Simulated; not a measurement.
# Rb2Ga14, a composed functional: a self-consistent calculation at fixed positions

Program: an electronic-structure code (development build), plane waves with its own PAW datasets. The cell matches entry 2106106 of the Crystallography Open Database, at 0.988 times its volume per atom.

## Input

Lengths are in Å, energies in eV and positions fractional. Keys for the starting density, mixing and convergence are left out.

```yaml
crystal:
  lattice:
    - [3.28747009, 1.89801852, 9.48297189]
    - [-3.28747009, 1.89801852, 9.48297189]
    - [0.0, -3.79604699, 9.48297189]
  atoms:
    - { symbol: Rb, position: [0.1947, 0.1947, 0.1947] }
    - { symbol: Rb, position: [0.8053, 0.8053, 0.8053] }
    - { symbol: Ga, position: [0.1826, 0.5789, 0.1826] }
    - { symbol: Ga, position: [0.1826, 0.1826, 0.5789] }
    - { symbol: Ga, position: [0.5789, 0.1826, 0.1826] }
    - { symbol: Ga, position: [0.8174, 0.4211, 0.8174] }
    - { symbol: Ga, position: [0.4211, 0.8174, 0.8174] }
    - { symbol: Ga, position: [0.8174, 0.8174, 0.4211] }
    - { symbol: Ga, position: [0.456, 0.456, 0.456] }
    - { symbol: Ga, position: [0.544, 0.544, 0.544] }
    - { symbol: Ga, position: [0.2169, 0.798, 0.2169] }
    - { symbol: Ga, position: [0.2169, 0.2169, 0.798] }
    - { symbol: Ga, position: [0.798, 0.2169, 0.2169] }
    - { symbol: Ga, position: [0.7831, 0.202, 0.7831] }
    - { symbol: Ga, position: [0.202, 0.7831, 0.7831] }
    - { symbol: Ga, position: [0.7831, 0.7831, 0.202] }
kpoints:
  mp_grid: { grid: [3, 3, 3], shift: [0.5, 0.5, 0.5] }
magnetization:
  spin_polarized: false
scf:
  occupations: { method: fermi_dirac }
  lower_state_search: "off"
hamiltonian:
  pseudopotentials: { kind: paw }
  xc: { exchange: { pbe: 0.21, rpbe: 0.79 }, correlation: pbesol }
basis:
  ecutwfc: 420
```

## Result

- Free energy: -59665.3468 eV per cell, -3729.0842 eV per atom (its zero depends on the PAW datasets)
- Energy extrapolated to zero smearing: -59665.3155 eV per cell
- Valence electrons: 200
- k-points at the start of the run: 6
- Spin: not polarised

Electrons near each atom are the smooth valence density's integral over a sphere (radii in Å: Rb 1.40, Ga 1.40). The spheres may overlap, only waves up to 11 Å⁻¹ are summed, and the values aren't ionic charges.

| Atom | Electrons |
|---|---|
| Rb 1 | 7.52 |
| Rb 2 | 7.52 |
| Ga 3 | 12.25 |
| Ga 4 | 12.25 |
| Ga 5 | 12.25 |
| Ga 6 | 12.25 |
| Ga 7 | 12.25 |
| Ga 8 | 12.25 |
| Ga 9 | 12.15 |
| Ga 10 | 12.15 |
| Ga 11 | 12.06 |
| Ga 12 | 12.06 |
| Ga 13 | 12.06 |
| Ga 14 | 12.06 |
| Ga 15 | 12.06 |
| Ga 16 | 12.06 |

Long-wave Fourier components of the smooth valence density, as its integral over the cell times exp(-iG·r), in electrons:

| h k l | d, Å | Re | Im |
|---|---|---|---|
| 1 1 1 | 9.483 | 47.7 | 0.00 |
| 0 1 0 | 5.583 | -2.56 | 0.00 |
| 1 0 0 | 5.583 | -2.56 | 0.00 |
| 0 0 1 | 5.583 | -2.56 | 0.00 |
| 0 1 1 | 5.286 | 21.9 | 0.00 |
| 1 0 1 | 5.286 | 21.9 | 0.00 |
| 1 1 0 | 5.286 | 21.9 | 0.00 |
| 2 2 2 | 4.742 | -9.92 | 0.00 |
| 1 2 1 | 4.445 | 0.98 | 0.00 |
| 2 1 1 | 4.445 | 0.98 | 0.00 |
| 1 1 2 | 4.445 | 0.98 | 0.00 |
| 2 2 1 | 4.025 | -21.7 | 0.00 |
| 1 2 2 | 4.025 | -21.7 | 0.00 |
| 2 1 2 | 4.025 | -21.7 | 0.00 |

This state isn't known to be the ground state.
